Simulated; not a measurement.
# F6YK2Cs, PBE: a self-consistent calculation at fixed positions

Program: an electronic-structure code (development build), plane waves with its own PAW datasets. The cell is a known structure type with other elements put in, at an estimated volume. It was generated, and needn't be a real material.

## Input

Lengths are in Å, energies in eV and positions fractional. Keys for the starting density, mixing and convergence are left out.

```yaml
crystal:
  lattice:
    - [0.0, 4.56323, 4.56323]
    - [4.56323, 0.0, 4.56323]
    - [4.56323, 4.56323, 0.0]
  atoms:
    - { symbol: F, position: [0.75, 0.25, 0.25] }
    - { symbol: F, position: [0.25, 0.75, 0.25] }
    - { symbol: F, position: [0.25, 0.75, 0.75] }
    - { symbol: F, position: [0.75, 0.25, 0.75] }
    - { symbol: F, position: [0.25, 0.25, 0.75] }
    - { symbol: F, position: [0.75, 0.75, 0.25] }
    - { symbol: "Y", position: [0.0, 0.0, 0.0] }
    - { symbol: K, position: [0.25, 0.25, 0.25] }
    - { symbol: K, position: [0.75, 0.75, 0.75] }
    - { symbol: Cs, position: [0.5, 0.5, 0.5] }
kpoints:
  mp_grid: { grid: [4, 4, 4], shift: [0.0, 0.0, 0.0] }
magnetization:
  spin_polarized: false
scf:
  occupations: { method: fermi_dirac, width: 0.071 }
  lower_state_search: "off"
hamiltonian:
  pseudopotentials: { kind: paw }
  xc: pbe
basis:
  ecutwfc: 420
```

## Result

- Free energy: -17455.3771 eV per cell, -1745.5377 eV per atom (its zero depends on the PAW datasets)
- Energy extrapolated to zero smearing: -17455.3771 eV per cell
- Valence electrons: 80
- k-points at the start of the run: 8
- Spin: not polarised

Electrons near each atom are the smooth valence density's integral over a sphere (radii in Å: F 0.96, Y 1.40, K 1.40, Cs 1.40). The spheres may overlap, only waves up to 11 Å⁻¹ are summed, and the values aren't ionic charges.

| Atom | Electrons |
|---|---|
| F 1 | 6.73 |
| F 2 | 6.73 |
| F 3 | 6.73 |
| F 4 | 6.73 |
| F 5 | 6.73 |
| F 6 | 6.73 |
| Y 7 | 8.85 |
| K 8 | 7.78 |
| K 9 | 7.78 |
| Cs 10 | 7.16 |

Long-wave Fourier components of the smooth valence density, as its integral over the cell times exp(-iG·r), in electrons:

| h k l | d, Å | Re | Im |
|---|---|---|---|
| 0 0 1 | 5.269 | 1.79 | 0.00 |
| 0 1 0 | 5.269 | 1.79 | 0.00 |
| 1 0 0 | 5.269 | 1.79 | 0.00 |
| 1 1 1 | 5.269 | 1.79 | 0.00 |
| 0 1 1 | 4.563 | 12.7 | 0.00 |
| 1 0 1 | 4.563 | 12.7 | 0.00 |
| 1 1 0 | 4.563 | 12.7 | 0.00 |
| 0 1 -1 | 3.227 | 8.43 | 0.00 |
| 1 0 -1 | 3.227 | 8.43 | 0.00 |
| 1 1 2 | 3.227 | 8.43 | 0.00 |
| 1 -1 0 | 3.227 | 8.43 | 0.00 |
| 1 2 1 | 3.227 | 8.43 | 0.00 |
| 2 1 1 | 3.227 | 8.43 | 0.00 |
| 0 1 2 | 2.752 | 2.24 | 0.00 |

This state isn't known to be the ground state.
